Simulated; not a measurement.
# ErO2Rb, r2SCAN +U: a self-consistent calculation at fixed positions

Program: an electronic-structure code (development build), plane waves with its own PAW datasets. The cell is a known structure type with other elements put in, at an estimated volume. It was generated, and needn't be a real material.

## Input

Lengths are in Å, energies in eV and positions fractional. Keys for the starting density, mixing and convergence are left out.

```yaml
crystal:
  lattice:
    - [3.52442629, 0.0, 0.0]
    - [-1.76221314, 3.05224482, 0.0]
    - [-1.76221314, 1.01741494, 6.48330548]
  atoms:
    - { symbol: Er, position: [0.5, 0.5, 0.5] }
    - { symbol: O, position: [0.22, 0.78, 0.66] }
    - { symbol: O, position: [0.78, 0.22, 0.34] }
    - { symbol: Rb, position: [0.0, 0.0, 0.0] }
kpoints:
  mp_grid: { grid: [6, 6, 3], shift: [0.5, 0.5, 0.0] }
magnetization:
  spin_polarized: false
scf:
  occupations: { method: gaussian, width: 0.0115 }
hamiltonian:
  pseudopotentials: { kind: paw }
  xc: r2scan
  hubbard: { projectors: atomic, sites: [{ species: Er, l: f, u_eff: 5.79 }] }
basis:
  ecutwfc: 500
```

## Result

- Free energy: -16515.2881 eV per cell, -4128.8220 eV per atom (its zero depends on the PAW datasets)
- Energy extrapolated to zero smearing: -16515.2880 eV per cell
- Valence electrons: 43
- k-points at the start of the run: 54 (the crystal's symmetry wasn't imposed)
- Spin: not polarised

Electrons near each atom are the smooth valence density's integral over a sphere (radii in Å: Er 1.40, O 0.95, Rb 1.40). The spheres may overlap, only waves up to 11 Å⁻¹ are summed, and the values aren't ionic charges.

| Atom | Electrons |
|---|---|
| Er 1 | 20.08 |
| O 2 | 5.69 |
| O 3 | 5.69 |
| Rb 4 | 7.50 |

Eigenvalues of the Hubbard occupation matrices (for one spin):

- Er 1 4f: 0.02 0.63 1.00 1.00 1.00 1.00 1.00

Long-wave Fourier components of the smooth valence density, as its integral over the cell times exp(-iG·r), in electrons:

| h k l | d, Å | Re | Im |
|---|---|---|---|
| 0 0 1 | 6.483 | -18.6 | 0.00 |
| 0 0 2 | 3.242 | 15.5 | 0.00 |
| 0 1 0 | 3.015 | -8.56 | 0.00 |
| 1 0 0 | 3.015 | -8.55 | 0.00 |
| 1 -1 -1 | 3.015 | -8.55 | 0.00 |
| 0 1 1 | 2.912 | 9.80 | 0.00 |
| 1 0 -1 | 2.912 | 9.81 | 0.00 |
| 1 -1 0 | 2.912 | 9.81 | 0.00 |
| 0 1 -1 | 2.585 | 22.4 | 0.00 |
| 1 0 1 | 2.585 | 22.4 | 0.00 |
| 1 -1 -2 | 2.585 | 22.4 | 0.00 |
| 0 1 2 | 2.401 | -3.24 | 0.00 |
| 1 0 -2 | 2.401 | -3.26 | 0.00 |
| 1 -1 1 | 2.401 | -3.26 | 0.00 |

This state isn't known to be the ground state.
